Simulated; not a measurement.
# WGe, a composed functional: a self-consistent calculation at fixed positions

Program: an electronic-structure code (development build), plane waves with its own PAW datasets. The cell is a crystal's, with a point defect. It was generated, and needn't be a real material.

## Input

Lengths are in Å, energies in eV and positions fractional. Keys for the starting density, mixing and convergence are left out.

```yaml
crystal:
  lattice:
    - [-0.04649, 3.34683, 0.03272]
    - [3.418968, -0.04649, 0.043698]
    - [1.627535, 1.606215, -4.342309]
  atoms:
    - { symbol: W, position: [0.025956, 0.971049, 0.029159] }
    - { symbol: Ge, position: [0.330415, 0.297602, 0.337232] }
kpoints:
  mp_grid: { grid: [6, 6, 4], shift: [0.0, 0.5, 0.5] }
magnetization:
  spin_polarized: false
scf:
  occupations: { method: fermi_dirac }
  lower_state_search: "off"
hamiltonian:
  pseudopotentials: { kind: paw }
  xc: { exchange: r2scan, correlation: pbe }
basis:
  ecutwfc: 500
```

## Result

- Free energy: -14693.8010 eV per cell, -7346.9005 eV per atom (its zero depends on the PAW datasets)
- Energy extrapolated to zero smearing: -14693.7512 eV per cell
- Valence electrons: 28
- k-points at the start of the run: 72
- Spin: not polarised

Electrons near each atom are the smooth valence density's integral over a sphere (radii in Å: W 1.40, Ge 1.40). The spheres may overlap, only waves up to 11 Å⁻¹ are summed, and the values aren't ionic charges.

| Atom | Electrons |
|---|---|
| W 1 | 11.98 |
| Ge 2 | 12.93 |

Long-wave Fourier components of the smooth valence density, as its integral over the cell times exp(-iG·r), in electrons:

| h k l | d, Å | Re | Im |
|---|---|---|---|
| 0 0 1 | 4.379 | 3.88 | -11.7 |
| 0 1 0 | 3.212 | 4.71 | -8.19 |
| 0 1 1 | 3.155 | 1.05 | 7.38 |
| 1 0 0 | 3.147 | 2.72 | -9.95 |
| 1 0 1 | 3.104 | 2.13 | 5.96 |
| 1 -1 0 | 2.425 | 13.4 | -3.58 |
| 1 1 1 | 2.358 | 13.2 | 0.90 |
| 0 1 -1 | 2.249 | 12.3 | 3.74 |
| 1 0 -1 | 2.222 | 12.7 | 0.49 |
| 0 1 2 | 2.191 | 12.2 | 0.53 |
| 0 0 2 | 2.189 | 0.72 | 4.89 |
| 1 0 2 | 2.178 | 11.7 | -2.52 |
| 1 -1 1 | 2.125 | -1.42 | -7.69 |
| 1 -1 -1 | 2.117 | 1.73 | 6.39 |

This state isn't known to be the ground state.
